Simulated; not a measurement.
# HgI2, a composed functional: a self-consistent calculation at fixed positions

Program: an electronic-structure code (development build), plane waves with its own PAW datasets. The cell is a known structure type with other elements put in, at an estimated volume. It was generated, and needn't be a real material.

## Input

Lengths are in Å, energies in eV and positions fractional. Keys for the starting density, mixing and convergence are left out.

```yaml
crystal:
  lattice:
    - [4.372633, 0.0, 0.0]
    - [-2.186316, 3.786814, 0.0]
    - [0.0, 0.0, 7.213917]
  atoms:
    - { symbol: Hg, position: [0.0, 0.0, 0.0] }
    - { symbol: I, position: [0.33333, 0.66667, 0.25] }
    - { symbol: I, position: [0.66667, 0.33333, 0.75] }
kpoints:
  mp_grid: { grid: [5, 5, 3], shift: [0.0, 0.0, 0.5] }
magnetization:
  spin_polarized: false
scf:
  occupations: { method: cold, width: 0.0405 }
  lower_state_search: "off"
hamiltonian:
  pseudopotentials: { kind: paw }
  xc:
    exchange: { pbe: { weight: 1.0, kappa: 0.455, mu: 0.2663 } }
    correlation: pbe
basis:
  ecutwfc: 420
```

## Result

- Free energy: -28935.3239 eV per cell, -9645.1080 eV per atom (its zero depends on the PAW datasets)
- Energy extrapolated to zero smearing: -28935.3239 eV per cell
- Valence electrons: 54
- k-points at the start of the run: 12
- Spin: not polarised

Electrons near each atom are the smooth valence density's integral over a sphere (radii in Å: Hg 1.40, I 1.40). The spheres may overlap, only waves up to 11 Å⁻¹ are summed, and the values aren't ionic charges.

| Atom | Electrons |
|---|---|
| Hg 1 | 18.37 |
| I 2 | 15.00 |
| I 3 | 15.00 |

Long-wave Fourier components of the smooth valence density, as the integral over the cell of the density times exp(-iG·r), in electrons:

| h k l | d, Å | Re | Im |
|---|---|---|---|
| 0 0 1 | 7.214 | 18.2 | 0.00 |
| 0 1 0 | 3.787 | 2.62 | 0.00 |
| 1 0 0 | 3.787 | 2.62 | 0.00 |
| 1 -1 0 | 3.787 | 2.62 | 0.00 |
| 0 0 2 | 3.607 | -9.01 | 0.00 |
| 1 0 1 | 3.353 | -5.58 | 0.00 |
| 1 0 -1 | 3.353 | 32.6 | 0.00 |
| 0 1 1 | 3.353 | 32.6 | 0.00 |
| 0 1 -1 | 3.353 | -5.58 | 0.00 |
| 1 -1 1 | 3.353 | 32.6 | 0.00 |
| 1 -1 -1 | 3.353 | -5.58 | 0.00 |
| 0 1 2 | 2.612 | 19.9 | 0.00 |
| 0 1 -2 | 2.612 | 19.8 | 0.00 |
| 1 0 2 | 2.612 | 19.8 | 0.00 |

This state isn't known to be the ground state.
